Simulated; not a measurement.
# OCH2, HSE06: a self-consistent calculation at fixed positions

Program: an electronic-structure code (development build), plane waves with its own PAW datasets. The system is an isolated atom, molecule or cluster in a periodic box.

## Input

Lengths are in Å, energies in eV and positions fractional. Keys for the starting density, mixing and convergence are left out.

```yaml
crystal:
  lattice:
    - [12.845804, 0.0, 0.0]
    - [0.0, 11.386507, 0.0]
    - [0.0, 0.0, 12.971379]
  atoms:
    - { symbol: O, position: [0.465211996, 0.484784482, 0.425552442] }
    - { symbol: C, position: [0.492106909, 0.502182508, 0.517783236] }
    - { symbol: H, position: [0.570287542, 0.515215518, 0.537195101] }
    - { symbol: H, position: [0.429712458, 0.507164928, 0.574447558] }
kpoints:
  mp_grid: { grid: [1, 1, 1], shift: [0, 0, 0] }
magnetization:
  spin_polarized: false
scf:
  occupations: { method: fermi_dirac }
hamiltonian:
  pseudopotentials: { kind: paw }
  xc: hse06
basis:
  ecutwfc: 420
```

## Result

- Free energy: -848.4297 eV per cell, -212.1074 eV per atom (its zero depends on the PAW datasets)
- Valence electrons: 12
- k-points at the start of the run: 1
- Spin: not polarised

Electrons near each atom are the smooth valence density's integral over a sphere (radii in Å: O 0.95, C 1.06, H 0.66). The spheres may overlap, only waves up to 11 Å⁻¹ are summed, and the values aren't ionic charges.

| Atom | Electrons |
|---|---|
| O 1 | 5.84 |
| C 2 | 4.88 |
| H 3 | 0.94 |
| H 4 | 0.89 |

Long-wave Fourier components of the smooth valence density, as its integral over the cell times exp(-iG·r), in electrons:

| h k l | d, Å | Re | Im |
|---|---|---|---|
| 0 0 1 | 12.971 | -10.9 | -1.79 |
| 1 0 0 | 12.846 | -11.4 | -1.54 |
| 0 1 0 | 11.386 | -11.6 | -0.42 |
| 1 0 1 | 9.127 | 9.84 | 3.07 |
| 1 0 -1 | 9.127 | 10.8 | -0.41 |
| 0 1 1 | 8.557 | 10.2 | 2.09 |
| 0 1 -1 | 8.557 | 10.8 | -1.38 |
| 1 1 0 | 8.521 | 10.9 | 1.89 |
| 1 -1 0 | 8.521 | 11.2 | 1.08 |
| 1 1 1 | 7.122 | -9.10 | -3.26 |
| 1 1 -1 | 7.122 | -10.6 | 0.00 |
| 1 -1 1 | 7.122 | -9.94 | -2.69 |
| 1 -1 -1 | 7.122 | -10.3 | 0.79 |
| 0 0 2 | 6.486 | 7.97 | 2.90 |

This state isn't known to be the ground state.
